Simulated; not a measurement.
# FeGe, PBE: a self-consistent calculation at fixed positions

Program: an electronic-structure code (development build), plane waves with its own PAW datasets. The system is an isolated atom, molecule or cluster in a periodic box.

## Input

Lengths are in Å, energies in eV and positions fractional. Keys for the starting density, mixing and convergence are left out.

```yaml
crystal:
  lattice:
    - [6.833985, 0.0, 0.0]
    - [0.0, 9.2247, 0.0]
    - [0.0, 0.0, 12.027089]
  atoms:
    - { symbol: Fe, position: [0.384529, 0.95767, 0.996055] }
    - { symbol: Ge, position: [0.402029, 0.88388, 0.192117] }
kpoints:
  mp_grid: { grid: [1, 1, 1], shift: [0.0, 0.0, 0.0] }
magnetization:
  spin_polarized: false
scf:
  occupations: { method: fermi_dirac }
  lower_state_search: "off"
hamiltonian:
  pseudopotentials: { kind: paw }
  xc: pbe
basis:
  ecutwfc: 420
```

## Result

- Free energy: -8767.9126 eV per cell, -4383.9563 eV per atom (its zero depends on the PAW datasets)
- Energy extrapolated to zero smearing: -8767.7116 eV per cell
- Valence electrons: 30
- k-points at the start of the run: 1
- Spin: not polarised

Electrons near each atom are the smooth valence density's integral over a sphere (radii in Å: Fe 1.40, Ge 1.40). The spheres may overlap, only waves up to 11 Å⁻¹ are summed, and the values aren't ionic charges.

| Atom | Electrons |
|---|---|
| Fe 1 | 15.01 |
| Ge 2 | 12.46 |

Long-wave Fourier components of the smooth valence density, as its integral over the cell times exp(-iG·r), in electrons:

| h k l | d, Å | Re | Im |
|---|---|---|---|
| 0 0 1 | 12.027 | 20.4 | -12.4 |
| 0 1 0 | 9.225 | 24.7 | 12.9 |
| 0 1 1 | 7.320 | 25.8 | -1.70 |
| 0 1 -1 | 7.320 | 9.91 | 15.7 |
| 1 0 0 | 6.834 | -21.5 | -17.2 |
| 0 0 2 | 6.013 | 5.33 | -7.74 |
| 1 0 1 | 5.942 | -20.9 | -2.85 |
| 1 0 -1 | 5.942 | -7.88 | -21.4 |
| 1 1 0 | 5.491 | -10.5 | -23.8 |
| 1 -1 0 | 5.491 | -24.9 | -4.86 |
| 0 1 2 | 5.038 | 12.0 | -7.61 |
| 0 1 -2 | 5.038 | 1.82 | 3.29 |
| 1 1 1 | 4.995 | -19.2 | -13.4 |
| 1 1 -1 | 4.995 | 2.08 | -18.1 |

This state isn't known to be the ground state.
